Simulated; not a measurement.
# SbMn2Na3O6, a composed functional: a self-consistent calculation at fixed positions

Program: an electronic-structure code (development build), plane waves with its own PAW datasets. The cell is a slab in vacuum. It was generated, and needn't be a real material.

## Input

Lengths are in Å, energies in eV and positions fractional. Keys for the starting density, mixing and convergence are left out.

```yaml
crystal:
  lattice:
    - [5.505823, 0.0, 0.0]
    - [-2.883795, 4.71763, 0.0]
    - [0.0, 0.0, 21.10905587]
  atoms:
    - { symbol: Sb, position: [0.144576, 0.094255, 0.45703538] }
    - { symbol: Mn, position: [0.808549, 0.498361, 0.46222573] }
    - { symbol: Mn, position: [0.4148, 0.769597, 0.46014671] }
    - { symbol: Na, position: [0.751435, 0.784561, 0.5900866] }
    - { symbol: Na, position: [0.112646, 0.445102, 0.59314305] }
    - { symbol: Na, position: [0.524086, 0.161568, 0.59732922] }
    - { symbol: O, position: [0.822659, 0.158679, 0.52530425] }
    - { symbol: O, position: [0.130032, 0.459883, 0.40421273] }
    - { symbol: O, position: [0.415156, 0.126119, 0.40267078] }
    - { symbol: O, position: [0.120966, 0.821155, 0.51828661] }
    - { symbol: O, position: [0.842064, 0.893194, 0.41192864] }
    - { symbol: O, position: [0.422675, 0.449133, 0.51507034] }
kpoints:
  mp_grid: { grid: [4, 4, 1], shift: [0.0, 0.0, 0.0] }
magnetization:
  spin_polarized: false
scf:
  occupations: { method: fermi_dirac, width: 0.0799 }
  lower_state_search: "off"
hamiltonian:
  pseudopotentials: { kind: paw }
  xc: { exchange: { rpbe: 0.9, slater: 0.1 }, correlation: vwn5 }
efield:
  axis: 3
  dipole_correction: true
basis:
  ecutwfc: 420
```

## Result

- Free energy: -22308.0602 eV per cell, -1859.0050 eV per atom (its zero depends on the PAW datasets)
- Energy extrapolated to zero smearing: -22307.9076 eV per cell
- Valence electrons: 108
- k-points at the start of the run: 10
- Spin: not polarised

Electrons near each atom are the smooth valence density's integral over a sphere (radii in Å: Sb 1.40, Mn 1.40, Na 1.40, O 0.95). The spheres may overlap, only waves up to 11 Å⁻¹ are summed, and the values aren't ionic charges.

| Atom | Electrons |
|---|---|
| Sb 1 | 14.38 |
| Mn 2 | 14.13 |
| Mn 3 | 14.29 |
| Na 4 | 8.36 |
| Na 5 | 8.46 |
| Na 6 | 8.35 |
| O 7 | 5.61 |
| O 8 | 5.48 |
| O 9 | 5.69 |
| O 10 | 5.75 |
| O 11 | 5.79 |
| O 12 | 5.66 |

Long-wave Fourier components of the smooth valence density, as its integral over the cell times exp(-iG·r), in electrons:

| h k l | d, Å | Re | Im |
|---|---|---|---|
| 0 0 1 | 21.109 | -97.9 | -4.20 |
| 0 0 2 | 10.555 | 71.3 | 8.98 |
| 0 0 3 | 7.036 | -37.5 | -14.1 |
| 0 0 4 | 5.277 | 6.80 | 18.8 |
| 1 -1 0 | 4.812 | -0.63 | -1.22 |
| 0 1 0 | 4.718 | -0.07 | 1.03 |
| 1 0 0 | 4.698 | 2.63 | -3.31 |
| 1 -1 1 | 4.692 | -1.74 | 0.08 |
| 1 -1 -1 | 4.692 | 2.48 | 2.94 |
| 0 1 1 | 4.604 | 1.99 | -3.72 |
| 0 1 -1 | 4.604 | -1.27 | 0.17 |
| 1 0 1 | 4.585 | -7.42 | 1.22 |
| 1 0 -1 | 4.585 | 2.09 | 5.08 |
| 1 -1 2 | 4.379 | 4.13 | -0.05 |

This state isn't known to be the ground state.
